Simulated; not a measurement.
# N2W2, r2SCAN: a self-consistent calculation at fixed positions

Program: an electronic-structure code (development build), plane waves with its own PAW datasets. The cell is strained, with displaced atoms. It was generated, and needn't be a real material.

## Input

Lengths are in Å, energies in eV and positions fractional. Keys for the starting density, mixing and convergence are left out.

```yaml
crystal:
  lattice:
    - [-2.203174, 4.265291, 2.0814]
    - [2.108322, -0.027149, 2.040847]
    - [2.08027, 2.070743, 0.000902]
  atoms:
    - { symbol: "N", position: [0.2472, 0.751059, 0.496241] }
    - { symbol: "N", position: [0.753513, 0.218182, 0.537998] }
    - { symbol: W, position: [0.00643, 0.993152, 0.00214] }
    - { symbol: W, position: [0.497869, 0.521262, 0.9872] }
kpoints:
  mp_grid: { grid: [4, 7, 7], shift: [0.0, 0.5, 0.0] }
magnetization:
  spin_polarized: false
scf:
  occupations: { method: fermi_dirac }
  lower_state_search: "off"
hamiltonian:
  pseudopotentials: { kind: paw }
  xc: r2scan
basis:
  ecutwfc: 500
```

## Result

- Free energy: -21562.2952 eV per cell, -5390.5738 eV per atom (its zero depends on the PAW datasets)
- Energy extrapolated to zero smearing: -21562.2584 eV per cell
- Valence electrons: 38
- k-points at the start of the run: 99
- Spin: not polarised

Electrons near each atom are the smooth valence density's integral over a sphere (radii in Å: N 1.02, W 1.40). The spheres may overlap, only waves up to 11 Å⁻¹ are summed, and the values aren't ionic charges.

| Atom | Electrons |
|---|---|
| N 1 | 5.43 |
| N 2 | 5.39 |
| W 3 | 13.38 |
| W 4 | 13.34 |

Long-wave Fourier components of the smooth valence density, as the integral over the cell of the density times exp(-iG·r), in electrons:

| h k l | d, Å | Re | Im |
|---|---|---|---|
| 1 0 0 | 4.918 | 0.16 | -0.58 |
| 0 1 1 | 2.516 | 0.18 | 0.50 |
| 1 0 1 | 2.507 | -0.84 | -0.79 |
| 0 1 0 | 2.481 | 0.65 | 1.09 |
| 2 0 0 | 2.459 | 5.74 | -0.29 |
| 1 -1 0 | 2.427 | 5.59 | 0.94 |
| 1 1 1 | 2.388 | 5.39 | -0.20 |
| 0 0 1 | 2.386 | 5.44 | 0.98 |
| 1 -1 -1 | 2.117 | 13.4 | 0.03 |
| 2 0 1 | 2.107 | 13.2 | -0.44 |
| 1 1 0 | 2.050 | 12.6 | -0.07 |
| 2 -1 0 | 1.962 | -0.61 | -1.03 |
| 1 0 -1 | 1.907 | 0.48 | 0.19 |
| 2 1 1 | 1.905 | -0.28 | -0.08 |

This state isn't known to be the ground state.
